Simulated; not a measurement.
# SnPd2Mn, a composed functional: a self-consistent calculation at fixed positions

Program: an electronic-structure code (development build), plane waves with its own PAW datasets. The cell is a crystal's, with a point defect. It was generated, and needn't be a real material.

## Input

Lengths are in Å, energies in eV and positions fractional. Keys for the starting density, mixing and convergence are left out.

```yaml
crystal:
  lattice:
    - [-0.020773, 3.235235, 3.208417]
    - [3.179949, -0.027262, 3.214906]
    - [3.218892, 3.280667, -0.066205]
  atoms:
    - { symbol: Sn, position: [0.400029, 0.632651, 0.500511] }
    - { symbol: Pd, position: [0.767151, 0.731478, 0.715939] }
    - { symbol: Mn, position: [0.298959, 0.204929, 0.196672] }
    - { symbol: Pd, position: [0.093221, 0.982018, 0.914496] }
kpoints:
  mp_grid: { grid: [5, 5, 5], shift: [0.5, 0.5, 0.5] }
magnetization:
  spin_polarized: false
scf:
  occupations: { method: gaussian, width: 0.0419 }
  lower_state_search: "off"
hamiltonian:
  pseudopotentials: { kind: paw }
  xc: { exchange: { pbe: 0.67, rpbe: 0.33 }, correlation: pbe }
basis:
  ecutwfc: 420
```

## Result

- Free energy: -23875.4939 eV per cell, -5968.8735 eV per atom (its zero depends on the PAW datasets)
- Energy extrapolated to zero smearing: -23875.4894 eV per cell
- Valence electrons: 65
- k-points at the start of the run: 63
- Spin: not polarised

Electrons near each atom are the smooth valence density's integral over a sphere (radii in Å: Sn 1.40, Pd 1.40, Mn 1.40). The spheres may overlap, only waves up to 11 Å⁻¹ are summed, and the values aren't ionic charges.

| Atom | Electrons |
|---|---|
| Sn 1 | 12.74 |
| Pd 2 | 17.45 |
| Mn 3 | 14.51 |
| Pd 4 | 17.43 |

Long-wave Fourier components of the smooth valence density, as its integral over the cell times exp(-iG·r), in electrons:

| h k l | d, Å | Re | Im |
|---|---|---|---|
| 0 0 1 | 3.801 | 2.95 | 9.18 |
| 0 1 0 | 3.740 | 8.72 | 10.8 |
| 1 0 0 | 3.732 | 1.36 | -10.8 |
| 1 1 1 | 3.699 | 3.42 | 0.86 |
| 1 0 1 | 3.271 | -3.82 | 2.94 |
| 1 1 0 | 3.244 | -3.76 | -7.29 |
| 0 1 1 | 3.209 | -4.91 | -9.32 |
| 0 1 -1 | 2.329 | 30.0 | -9.64 |
| 1 0 -1 | 2.303 | 24.2 | -12.4 |
| 1 1 2 | 2.297 | 28.3 | 12.7 |
| 1 -1 0 | 2.285 | 23.0 | -6.36 |
| 2 1 1 | 2.278 | 30.6 | -0.86 |
| 1 2 1 | 2.261 | 26.8 | 3.97 |
| 1 0 2 | 1.986 | 2.01 | 0.42 |

This state isn't known to be the ground state.
